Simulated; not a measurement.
# Ho2Na4, PBE: a self-consistent calculation at fixed positions

Program: an electronic-structure code (development build), plane waves with its own PAW datasets. The cell is a known structure type with other elements put in, then strained and with its atoms displaced. It was generated, and needn't be a real material.

## Input

Lengths are in Å, energies in eV and positions fractional. Keys for the starting density, mixing and convergence are left out.

```yaml
crystal:
  lattice:
    - [-0.033934, 4.162443, 4.253339]
    - [4.029568, 0.11457, 4.104835]
    - [4.097173, 4.081544, 0.046966]
  atoms:
    - { symbol: Ho, position: [0.959499, 0.988554, 0.032048] }
    - { symbol: Ho, position: [0.253981, 0.263724, 0.248548] }
    - { symbol: Na, position: [0.618906, 0.674738, 0.593183] }
    - { symbol: Na, position: [0.134577, 0.655398, 0.622611] }
    - { symbol: Na, position: [0.649974, 0.593856, 0.112319] }
    - { symbol: Na, position: [0.631566, 0.123982, 0.637655] }
kpoints:
  mp_grid: { grid: [4, 4, 4], shift: [0.0, 0.5, 0.0] }
magnetization:
  spin_polarized: false
scf:
  occupations: { method: fermi_dirac }
  lower_state_search: "off"
hamiltonian:
  pseudopotentials: { kind: paw }
  xc: pbe
basis:
  ecutwfc: 420
```

## Result

- Free energy: -28576.3135 eV per cell, -4762.7189 eV per atom (its zero depends on the PAW datasets)
- Energy extrapolated to zero smearing: -28575.5879 eV per cell
- Valence electrons: 78
- k-points at the start of the run: 32
- Spin: not polarised

Electrons near each atom are the smooth valence density's integral over a sphere (radii in Å: Ho 1.40, Na 1.40). The spheres may overlap, only waves up to 11 Å⁻¹ are summed, and the values aren't ionic charges.

| Atom | Electrons |
|---|---|
| Ho 1 | 19.02 |
| Ho 2 | 19.00 |
| Na 3 | 8.53 |
| Na 4 | 8.51 |
| Na 5 | 8.52 |
| Na 6 | 8.51 |

Long-wave Fourier components of the smooth valence density, as its integral over the cell times exp(-iG·r), in electrons:

| h k l | d, Å | Re | Im |
|---|---|---|---|
| 1 0 0 | 4.833 | 5.87 | -1.42 |
| 1 1 1 | 4.782 | 7.20 | 9.35 |
| 0 0 1 | 4.709 | 5.79 | -10.0 |
| 0 1 0 | 4.607 | 6.71 | -3.58 |
| 1 1 0 | 4.151 | -0.38 | 7.06 |
| 0 1 1 | 4.079 | -3.68 | -0.96 |
| 1 0 1 | 4.061 | 1.74 | 1.34 |
| 2 1 1 | 2.975 | 26.1 | 4.18 |
| 1 0 -1 | 2.946 | 25.5 | 6.67 |
| 1 1 2 | 2.891 | 26.3 | -6.99 |
| 1 2 1 | 2.874 | 25.5 | 2.56 |
| 1 -1 0 | 2.865 | 25.3 | 2.64 |
| 0 1 -1 | 2.836 | 24.7 | -3.45 |
| 2 1 0 | 2.543 | 22.6 | 24.4 |

This state isn't known to be the ground state.
